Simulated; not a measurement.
# SnSrLi2S8Na2Fe2, a composed functional: a self-consistent calculation at fixed positions

Program: an electronic-structure code (development build), plane waves with its own PAW datasets. The cell is a stack of two films. It was generated, and needn't be a real material.

## Input

Lengths are in Å, energies in eV and positions fractional. Keys for the starting density, mixing and convergence are left out.

```yaml
crystal:
  lattice:
    - [5.660033, -0.055703, 0.052034]
    - [-2.51412, -5.81623, -0.088108]
    - [0.098353, 0.118776, 10.670211]
  atoms:
    - { symbol: Sn, position: [0.731356, 0.377013, 0.417281] }
    - { symbol: Sr, position: [0.431049, 0.633215, 0.170478] }
    - { symbol: Li, position: [0.107595, 0.038382, 0.267672] }
    - { symbol: Li, position: [0.778606, 0.286114, 0.047522] }
    - { symbol: S, position: [0.737498, 0.766106, 0.414586] }
    - { symbol: S, position: [0.944125, 0.697909, 0.117135] }
    - { symbol: S, position: [0.506436, 0.208459, 0.234331] }
    - { symbol: S, position: [0.155591, 0.415332, 0.373609] }
    - { symbol: S, position: [0.035829, 0.796888, 0.806274] }
    - { symbol: S, position: [0.713931, 0.262111, 0.704505] }
    - { symbol: S, position: [0.361409, 0.449738, 0.923313] }
    - { symbol: S, position: [0.403151, 0.584948, 0.612043] }
    - { symbol: Na, position: [0.346643, 0.940744, 0.62204] }
    - { symbol: Na, position: [0.910798, 0.08793, 0.886073] }
    - { symbol: Fe, position: [0.072851, 0.498412, 0.762596], spin: 4.0 }
    - { symbol: Fe, position: [0.614342, 0.523599, 0.739665], spin: 4.0 }
kpoints:
  mp_grid: { grid: [4, 3, 2], shift: [0.5, 0.0, 0.0] }
magnetization:
  spin_polarized: true
scf:
  occupations: { method: fermi_dirac }
hamiltonian:
  pseudopotentials: { kind: paw }
  xc:
    exchange: { pbe: { weight: 1.0, kappa: 0.755, mu: 0.2794 } }
    correlation: { pbe: { weight: 1.0, beta: 0.069 } }
basis:
  ecutwfc: 420
```

## Result

- Free energy: -29352.2010 eV per cell, -1834.5126 eV per atom (its zero depends on the PAW datasets)
- Energy extrapolated to zero smearing: -29352.0916 eV per cell
- Valence electrons: 128
- k-points at the start of the run: 12
- Spin: collinear
- Total spin moment of the cell: about 0.2 μB

Electrons near each atom are the smooth valence density's integral over a sphere (radii in Å: Sn 1.40, Sr 1.40, Li 1.40, S 1.32, Na 1.40, Fe 1.40). The spheres may overlap, only waves up to 11 Å⁻¹ are summed, and the values aren't ionic charges. The spin moments are the program's own, from other spheres that don't overlap.

| Atom | Electrons | Spin moment, μB |
|---|---|---|
| Sn 1 | 12.35 | -0.02 |
| Sr 2 | 8.12 | 0.00 |
| Li 3 | 2.99 | 0.00 |
| Li 4 | 2.55 | 0.00 |
| S 5 | 5.24 | -0.02 |
| S 6 | 5.24 | 0.02 |
| S 7 | 5.46 | 0.00 |
| S 8 | 5.37 | 0.00 |
| S 9 | 5.55 | 0.06 |
| S 10 | 5.79 | 0.00 |
| S 11 | 5.32 | -0.01 |
| S 12 | 5.59 | -0.03 |
| Na 13 | 8.51 | 0.00 |
| Na 14 | 8.48 | 0.00 |
| Fe 15 | 16.14 | 2.27 |
| Fe 16 | 16.41 | -2.02 |

Long-wave Fourier components of the smooth valence density, as its integral over the cell times exp(-iG·r), in electrons:

| h k l | d, Å | Re | Im |
|---|---|---|---|
| 0 0 1 | 10.667 | -7.19 | 24.8 |
| 0 1 0 | 5.840 | -38.0 | -1.40 |
| 0 0 2 | 5.333 | -31.4 | 6.03 |
| 1 0 0 | 5.217 | -2.62 | 9.38 |
| 0 1 -1 | 5.171 | 7.31 | 15.9 |
| 0 1 1 | 5.074 | 1.36 | -11.0 |
| 1 -1 0 | 4.962 | -3.70 | -4.80 |
| 1 0 1 | 4.702 | 12.7 | 2.18 |
| 1 0 -1 | 4.672 | 9.50 | -11.5 |
| 1 -1 1 | 4.545 | 7.57 | 5.64 |
| 1 -1 -1 | 4.453 | 11.0 | 14.2 |
| 0 1 -2 | 3.983 | 3.12 | 0.43 |
| 0 1 2 | 3.895 | 33.9 | -7.06 |
| 1 0 2 | 3.745 | -12.6 | 23.7 |

This state isn't known to be the ground state.
